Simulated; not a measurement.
# Tm4N4, r2SCAN: a self-consistent calculation at fixed positions

Program: an electronic-structure code (development build), plane waves with its own PAW datasets. The cell is strained, with displaced atoms. It was generated, and needn't be a real material.

## Input

Lengths are in Å, energies in eV and positions fractional. Keys for the starting density, mixing and convergence are left out.

```yaml
crystal:
  lattice:
    - [-0.001011, 0.071078, 4.77193]
    - [4.756493, -0.029877, -0.001011]
    - [2.347864, 4.857293, 2.456537]
  atoms:
    - { symbol: Tm, position: [0.97948, 0.002154, 0.00751] }
    - { symbol: Tm, position: [0.496105, 0.496614, 0.006677] }
    - { symbol: Tm, position: [0.753953, 0.237914, 0.498874] }
    - { symbol: Tm, position: [0.256546, 0.745313, 0.487407] }
    - { symbol: "N", position: [0.242343, 0.252708, 0.509507] }
    - { symbol: "N", position: [0.726016, 0.74695, 0.514141] }
    - { symbol: "N", position: [0.505425, 0.001909, 0.983834] }
    - { symbol: "N", position: [0.998241, 0.493585, 0.009415] }
kpoints:
  mp_grid: { grid: [4, 4, 4], shift: [0.5, 0.5, 0.5] }
magnetization:
  spin_polarized: false
scf:
  occupations: { method: fermi_dirac }
  lower_state_search: standard
hamiltonian:
  pseudopotentials: { kind: paw }
  xc: r2scan
basis:
  ecutwfc: 500
```

## Result

- Free energy: -53239.2263 eV per cell, -6654.9033 eV per atom (its zero depends on the PAW datasets)
- Energy extrapolated to zero smearing: -53238.6953 eV per cell
- Valence electrons: 112
- k-points at the start of the run: 32
- Spin: not polarised

Electrons near each atom are the smooth valence density's integral over a sphere (radii in Å: Tm 1.40, N 1.02). The spheres may overlap, only waves up to 11 Å⁻¹ are summed, and the values aren't ionic charges.

| Atom | Electrons |
|---|---|
| Tm 1 | 21.05 |
| Tm 2 | 21.05 |
| Tm 3 | 21.08 |
| Tm 4 | 21.04 |
| N 5 | 4.86 |
| N 6 | 4.87 |
| N 7 | 4.88 |
| N 8 | 4.85 |

Long-wave Fourier components of the smooth valence density, as its integral over the cell times exp(-iG·r), in electrons:

| h k l | d, Å | Re | Im |
|---|---|---|---|
| 0 0 1 | 4.835 | 0.01 | -2.53 |
| 1 0 1 | 4.329 | -0.77 | 1.33 |
| 0 1 0 | 4.289 | 0.71 | -0.84 |
| 0 1 1 | 4.247 | 0.45 | -0.22 |
| 1 0 0 | 4.229 | -0.89 | 2.10 |
| 1 -1 0 | 3.368 | -0.08 | 6.28 |
| 1 1 1 | 3.368 | 0.02 | -0.88 |
| 1 -1 1 | 2.803 | 47.0 | -0.56 |
| 1 1 2 | 2.779 | 46.8 | 2.94 |
| 1 1 0 | 2.748 | 46.6 | 2.32 |
| 1 -1 -1 | 2.726 | 46.1 | -1.15 |
| 1 0 2 | 2.708 | 1.79 | 0.60 |
| 0 1 -1 | 2.684 | -1.51 | -1.13 |
| 0 1 2 | 2.653 | -1.43 | 0.00 |

This state isn't known to be the ground state.
